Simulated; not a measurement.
# Sr4Bi4Sn2, PBE: a self-consistent calculation at fixed positions

Program: an electronic-structure code (development build), plane waves with its own PAW datasets. The cell is a known structure type with other elements put in, then strained and with its atoms displaced. It was generated, and needn't be a real material.

## Input

Lengths are in Å, energies in eV and positions fractional. Keys for the starting density, mixing and convergence are left out.

```yaml
crystal:
  lattice:
    - [-0.01785, -0.017049, 7.114458]
    - [7.407476, -3.46172, 3.547949]
    - [7.447532, 3.505417, -3.584018]
  atoms:
    - { symbol: Sr, position: [0.312901, 0.030678, 0.669649] }
    - { symbol: Sr, position: [0.633518, 0.972502, 0.275295] }
    - { symbol: Sr, position: [0.201168, 0.648647, 0.06561] }
    - { symbol: Sr, position: [0.77826, 0.33641, 0.924087] }
    - { symbol: Bi, position: [0.261339, 0.841957, 0.366153] }
    - { symbol: Bi, position: [0.722563, 0.183042, 0.577948] }
    - { symbol: Bi, position: [0.218604, 0.387071, 0.857928] }
    - { symbol: Bi, position: [0.865872, 0.568984, 0.220238] }
    - { symbol: Sn, position: [0.27231, 0.465246, 0.527759] }
    - { symbol: Sn, position: [0.752942, 0.473361, 0.502885] }
kpoints:
  mp_grid: { grid: [4, 3, 3], shift: [0.0, 0.5, 0.5] }
magnetization:
  spin_polarized: false
scf:
  occupations: { method: fermi_dirac, width: 0.0771 }
  lower_state_search: "off"
hamiltonian:
  pseudopotentials: { kind: paw }
  xc: pbe
basis:
  ecutwfc: 420
```

## Result

- Free energy: -75813.6367 eV per cell, -7581.3637 eV per atom (its zero depends on the PAW datasets)
- Energy extrapolated to zero smearing: -75813.5831 eV per cell
- Valence electrons: 128
- k-points at the start of the run: 19
- Spin: not polarised

Electrons near each atom are the smooth valence density's integral over a sphere (radii in Å: Sr 1.40, Bi 1.40, Sn 1.40). The spheres may overlap, only waves up to 11 Å⁻¹ are summed, and the values aren't ionic charges.

| Atom | Electrons |
|---|---|
| Sr 1 | 7.98 |
| Sr 2 | 8.05 |
| Sr 3 | 8.01 |
| Sr 4 | 8.02 |
| Bi 5 | 12.94 |
| Bi 6 | 13.09 |
| Bi 7 | 13.00 |
| Bi 8 | 13.10 |
| Sn 9 | 12.49 |
| Sn 10 | 12.48 |

Long-wave Fourier components of the smooth valence density, as its integral over the cell times exp(-iG·r), in electrons:

| h k l | d, Å | Re | Im |
|---|---|---|---|
| 0 1 1 | 7.427 | 28.2 | 1.70 |
| 1 0 -1 | 6.429 | 1.74 | -1.63 |
| 1 1 0 | 6.404 | -0.18 | 1.86 |
| 0 0 1 | 6.310 | -24.1 | -4.26 |
| 0 1 0 | 6.280 | -26.0 | -9.18 |
| 1 1 -1 | 4.984 | -5.70 | 2.30 |
| 1 0 0 | 4.959 | 1.82 | -3.83 |
| 1 0 -2 | 4.153 | -15.0 | -0.29 |
| 1 1 1 | 4.126 | -17.1 | 8.62 |
| 1 2 0 | 4.123 | 17.6 | -5.27 |
| 1 -1 -1 | 4.123 | 17.7 | -3.97 |
| 1 -1 -2 | 4.074 | 1.02 | 2.74 |
| 1 2 1 | 4.055 | 0.14 | -0.85 |
| 0 1 2 | 4.044 | -22.6 | -14.2 |

This state isn't known to be the ground state.
